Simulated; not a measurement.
# FeO3Bi, r2SCAN: a self-consistent calculation at fixed positions

Program: an electronic-structure code (development build), plane waves with its own PAW datasets. The cell is a known structure type with other elements put in, at an estimated volume. It was generated, and needn't be a real material.

## Input

Lengths are in Å, energies in eV and positions fractional. Keys for the starting density, mixing and convergence are left out.

```yaml
crystal:
  lattice:
    - [4.11526874, 0.0, 0.0]
    - [0.0, 4.11526874, 0.0]
    - [0.0, 0.0, 4.11526874]
  atoms:
    - { symbol: Fe, position: [0.0, 0.0, 0.0], spin: 4.0 }
    - { symbol: O, position: [0.5, 0.0, 0.0] }
    - { symbol: O, position: [0.0, 0.5, 0.0] }
    - { symbol: O, position: [0.0, 0.0, 0.5] }
    - { symbol: Bi, position: [0.5, 0.5, 0.5] }
kpoints:
  mp_grid: { grid: [5, 5, 5], shift: [0.5, 0.5, 0.5] }
magnetization:
  spin_polarized: true
scf:
  occupations: { method: fermi_dirac }
hamiltonian:
  pseudopotentials: { kind: paw }
  xc: r2scan
basis:
  ecutwfc: 500
```

## Result

- Free energy: -18600.1169 eV per cell, -3720.0234 eV per atom (its zero depends on the PAW datasets)
- Energy extrapolated to zero smearing: -18600.1020 eV per cell
- Valence electrons: 49
- k-points at the start of the run: 10
- Spin: collinear
- Total spin moment of the cell: about 4.8 μB

Electrons near each atom are the smooth valence density's integral over a sphere (radii in Å: Fe 1.40, O 0.95, Bi 1.40). The spheres may overlap, only waves up to 11 Å⁻¹ are summed, and the values aren't ionic charges. The spin moments are the program's own, from other spheres that don't overlap.

| Atom | Electrons | Spin moment, μB |
|---|---|---|
| Fe 1 | 15.51 | 3.95 |
| O 2 | 5.60 | 0.21 |
| O 3 | 5.60 | 0.21 |
| O 4 | 5.60 | 0.21 |
| Bi 5 | 12.23 | -0.01 |

Long-wave Fourier components of the smooth valence density, as the integral over the cell of the density times exp(-iG·r), in electrons:

| h k l | d, Å | Re | Im |
|---|---|---|---|
| 0 0 1 | 4.115 | 8.04 | 0.00 |
| 0 1 0 | 4.115 | 8.04 | 0.00 |
| 1 0 0 | 4.115 | 8.04 | 0.00 |
| 0 1 1 | 2.910 | 14.0 | 0.00 |
| 0 1 -1 | 2.910 | 14.0 | 0.00 |
| 1 0 1 | 2.910 | 14.0 | 0.00 |
| 1 0 -1 | 2.910 | 14.0 | 0.00 |
| 1 1 0 | 2.910 | 14.0 | 0.00 |
| 1 -1 0 | 2.910 | 14.0 | 0.00 |
| 1 1 1 | 2.376 | -7.40 | 0.00 |
| 1 1 -1 | 2.376 | -7.40 | 0.00 |
| 1 -1 1 | 2.376 | -7.40 | 0.00 |
| 1 -1 -1 | 2.376 | -7.40 | 0.00 |
| 0 0 2 | 2.058 | 22.6 | 0.00 |

This state isn't known to be the ground state.
